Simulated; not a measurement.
# F6TlCs3, PBE: a self-consistent calculation at fixed positions

Program: an electronic-structure code (development build), plane waves with its own PAW datasets. The cell is strained, with displaced atoms. It was generated, and needn't be a real material.

## Input

Lengths are in Å, energies in eV and positions fractional. Keys for the starting density, mixing and convergence are left out.

```yaml
crystal:
  lattice:
    - [-0.000985, 6.837331, 0.000743]
    - [6.842536, -0.000985, -0.002074]
    - [3.422248, 3.417646, -4.857109]
  atoms:
    - { symbol: F, position: [0.011212, 0.289944, 0.99407] }
    - { symbol: F, position: [0.303349, 0.01082, 0.978124] }
    - { symbol: F, position: [0.998679, 0.711331, 0.99964] }
    - { symbol: F, position: [0.710317, 0.998747, 0.005664] }
    - { symbol: Tl, position: [0.996424, 0.989982, 3.4e-05] }
    - { symbol: F, position: [0.205401, 0.210226, 0.579523] }
    - { symbol: F, position: [0.792308, 0.784455, 0.428541] }
    - { symbol: Cs, position: [0.493279, 0.493808, 0.006013] }
    - { symbol: Cs, position: [0.743274, 0.245232, 0.50775] }
    - { symbol: Cs, position: [0.249779, 0.739987, 0.502764] }
kpoints:
  mp_grid: { grid: [3, 3, 4], shift: [0.0, 0.5, 0.0] }
magnetization:
  spin_polarized: false
scf:
  occupations: { method: cold, width: 0.0148 }
  lower_state_search: "off"
hamiltonian:
  pseudopotentials: { kind: paw }
  xc: pbe
basis:
  ecutwfc: 420
```

## Result

- Free energy: -33311.5351 eV per cell, -3331.1535 eV per atom (its zero depends on the PAW datasets)
- Energy extrapolated to zero smearing: -33311.5351 eV per cell
- Valence electrons: 82
- k-points at the start of the run: 19
- Spin: not polarised

Electrons near each atom are the smooth valence density's integral over a sphere (radii in Å: F 0.96, Tl 1.40, Cs 1.40). The spheres may overlap, only waves up to 11 Å⁻¹ are summed, and the values aren't ionic charges.

| Atom | Electrons |
|---|---|
| F 1 | 6.73 |
| F 2 | 6.74 |
| F 3 | 6.78 |
| F 4 | 6.77 |
| Tl 5 | 12.10 |
| F 6 | 6.73 |
| F 7 | 6.71 |
| Cs 8 | 6.69 |
| Cs 9 | 6.72 |
| Cs 10 | 6.71 |

Long-wave Fourier components of the smooth valence density, as its integral over the cell times exp(-iG·r), in electrons:

| h k l | d, Å | Re | Im |
|---|---|---|---|
| 0 1 1 | 5.595 | 18.0 | 0.82 |
| 0 1 0 | 5.592 | 17.1 | 0.02 |
| 1 0 0 | 5.592 | 17.0 | -0.27 |
| 1 0 1 | 5.590 | 17.5 | -0.05 |
| 0 0 1 | 4.856 | 18.4 | 1.36 |
| 1 -1 0 | 4.837 | 11.0 | -0.09 |
| 1 1 1 | 4.836 | 10.3 | 0.73 |
| 1 -1 -1 | 3.428 | 2.65 | 0.10 |
| 1 1 2 | 3.427 | 3.64 | 0.90 |
| 1 1 0 | 3.426 | 1.57 | 1.60 |
| 1 -1 1 | 3.426 | 3.78 | -0.55 |
| 0 2 1 | 3.421 | 32.4 | 1.45 |
| 2 0 1 | 3.419 | 32.5 | 0.33 |
| 0 1 2 | 2.927 | 4.93 | 1.46 |

This state isn't known to be the ground state.
